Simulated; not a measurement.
# Si4Sc2C4, HSE06: a self-consistent calculation at fixed positions

Program: an electronic-structure code (development build), plane waves with its own PAW datasets. The cell is a known structure type with other elements put in, then strained and with its atoms displaced. It was generated, and needn't be a real material.

## Input

Lengths are in Å, energies in eV and positions fractional. Keys for the starting density, mixing and convergence are left out.

```yaml
crystal:
  lattice:
    - [5.69258, -0.024037, 0.050963]
    - [-0.024037, 5.846349, 0.044068]
    - [0.033241, 0.028744, 3.828758]
  atoms:
    - { symbol: Si, position: [0.353303, 0.866485, 0.531661] }
    - { symbol: Si, position: [0.143231, 0.355554, 0.495309] }
    - { symbol: Si, position: [0.617727, 0.137305, 0.524198] }
    - { symbol: Si, position: [0.840693, 0.633705, 0.502015] }
    - { symbol: Sc, position: [0.006849, 0.990546, 0.009216] }
    - { symbol: Sc, position: [0.483944, 0.5243, 0.975595] }
    - { symbol: C, position: [0.152746, 0.687892, 0.505729] }
    - { symbol: C, position: [0.365556, 0.160975, 0.508448] }
    - { symbol: C, position: [0.829424, 0.337117, 0.493962] }
    - { symbol: C, position: [0.649239, 0.836767, 0.497919] }
kpoints:
  mp_grid: { grid: [2, 2, 4], shift: [0, 0, 0] }
magnetization:
  spin_polarized: false
scf:
  occupations: { method: fermi_dirac }
hamiltonian:
  pseudopotentials: { kind: paw }
  xc: hse06
basis:
  ecutwfc: 420
```

## Result

The hybrid ran on the mesh above. Its free energy and density were then corrected to a 3×3×5 mesh, by adding the change that a PBE run showed between the two meshes.

- Free energy: -7810.8676 eV per cell, -781.0868 eV per atom (its zero depends on the PAW datasets)
- Valence electrons: 54
- k-points at the start of the run: 12
- Spin: not polarised

Electrons near each atom are the smooth valence density's integral over a sphere (radii in Å: Si 1.40, Sc 1.40, C 1.06). The spheres may overlap, only waves up to 11 Å⁻¹ are summed, and the values aren't ionic charges.

| Atom | Electrons |
|---|---|
| Si 1 | 5.83 |
| Si 2 | 4.68 |
| Si 3 | 5.99 |
| Si 4 | 5.25 |
| Sc 5 | 9.44 |
| Sc 6 | 9.49 |
| C 7 | 4.36 |
| C 8 | 4.72 |
| C 9 | 4.35 |
| C 10 | 4.49 |

Long-wave Fourier components of the smooth valence density, as its integral over the cell times exp(-iG·r), in electrons:

| h k l | d, Å | Re | Im |
|---|---|---|---|
| 0 1 0 | 5.846 | 0.72 | 2.08 |
| 1 0 0 | 5.692 | -1.22 | -1.10 |
| 1 -1 0 | 4.096 | 8.13 | -0.22 |
| 1 1 0 | 4.061 | 8.94 | -0.44 |
| 0 0 1 | 3.828 | -3.90 | 1.46 |
| 0 1 1 | 3.225 | -0.71 | 0.27 |
| 1 0 1 | 3.203 | 1.40 | -3.04 |
| 0 1 -1 | 3.180 | -0.14 | 2.28 |
| 1 0 -1 | 3.151 | 0.58 | 0.56 |
| 0 2 0 | 2.923 | 6.17 | -0.69 |
| 2 0 0 | 2.846 | 8.04 | 0.55 |
| 1 1 1 | 2.818 | 15.5 | 0.28 |
| 1 -1 1 | 2.800 | 15.8 | 2.11 |
| 1 -1 -1 | 2.794 | 15.7 | 1.60 |

This state isn't known to be the ground state.
